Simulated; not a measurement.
# C5NOH5, B3LYP5: a self-consistent calculation at fixed positions

Program: an electronic-structure code (development build), plane waves with its own PAW datasets. The system is an isolated atom, molecule or cluster in a periodic box.

## Input

Lengths are in Å, energies in eV and positions fractional. Keys for the starting density, mixing and convergence are left out.

```yaml
crystal:
  lattice:
    - [16.724557, 0.0, 0.0]
    - [0.0, 15.142606, 0.0]
    - [0.0, 0.0, 15.271048]
  atoms:
    - { symbol: C, position: [0.508971063, 0.448525202, 0.529410789] }
    - { symbol: C, position: [0.582686015, 0.49589575, 0.559966125] }
    - { symbol: C, position: [0.596296545, 0.567097879, 0.530181882] }
    - { symbol: "N", position: [0.545306188, 0.614164586, 0.460867595] }
    - { symbol: C, position: [0.478519601, 0.564185203, 0.429276773] }
    - { symbol: C, position: [0.464714767, 0.488688621, 0.471623217] }
    - { symbol: O, position: [0.395930933, 0.426165751, 0.434856142] }
    - { symbol: H, position: [0.49922557, 0.385835414, 0.554259761] }
    - { symbol: H, position: [0.617828704, 0.463266157, 0.617409792] }
    - { symbol: H, position: [0.650660203, 0.610055792, 0.546238257] }
    - { symbol: H, position: [0.454139905, 0.592978512, 0.382590208] }
    - { symbol: H, position: [0.349339797, 0.482400568, 0.437660383] }
kpoints:
  mp_grid: { grid: [1, 1, 1], shift: [0, 0, 0] }
magnetization:
  spin_polarized: false
scf:
  occupations: { method: fermi_dirac }
hamiltonian:
  pseudopotentials: { kind: paw }
  xc: b3lyp5
basis:
  ecutwfc: 420
```

## Result

- Free energy: -2285.7378 eV per cell, -190.4782 eV per atom (its zero depends on the PAW datasets)
- Valence electrons: 36
- k-points at the start of the run: 1
- Spin: not polarised

Electrons near each atom are the smooth valence density's integral over a sphere (radii in Å: C 1.06, N 1.02, O 0.95, H 0.66). The spheres may overlap, only waves up to 11 Å⁻¹ are summed, and the values aren't ionic charges.

| Atom | Electrons |
|---|---|
| C 1 | 4.75 |
| C 2 | 4.89 |
| C 3 | 4.82 |
| N 4 | 5.02 |
| C 5 | 4.89 |
| C 6 | 4.83 |
| O 7 | 5.65 |
| H 8 | 0.94 |
| H 9 | 0.78 |
| H 10 | 0.81 |
| H 11 | 1.10 |
| H 12 | 0.70 |

Long-wave Fourier components of the smooth valence density, as its integral over the cell times exp(-iG·r), in electrons:

| h k l | d, Å | Re | Im |
|---|---|---|---|
| 1 0 0 | 16.725 | -31.6 | 1.17 |
| 0 0 1 | 15.271 | -33.1 | -2.91 |
| 0 1 0 | 15.143 | -31.8 | 2.28 |
| 1 0 1 | 11.277 | 25.4 | 1.51 |
| 1 0 -1 | 11.277 | 32.8 | -3.93 |
| 1 1 0 | 11.225 | 24.3 | -3.12 |
| 1 -1 0 | 11.225 | 31.4 | 1.37 |
| 0 1 1 | 10.753 | 30.0 | 0.14 |
| 0 1 -1 | 10.753 | 28.6 | -4.44 |
| 1 1 1 | 9.045 | -19.9 | 1.43 |
| 1 1 -1 | 9.045 | -24.8 | 4.53 |
| 1 -1 1 | 9.045 | -24.7 | -3.93 |
| 1 -1 -1 | 9.045 | -33.4 | 1.55 |
| 2 0 0 | 8.362 | 20.6 | -1.95 |

This state isn't known to be the ground state.
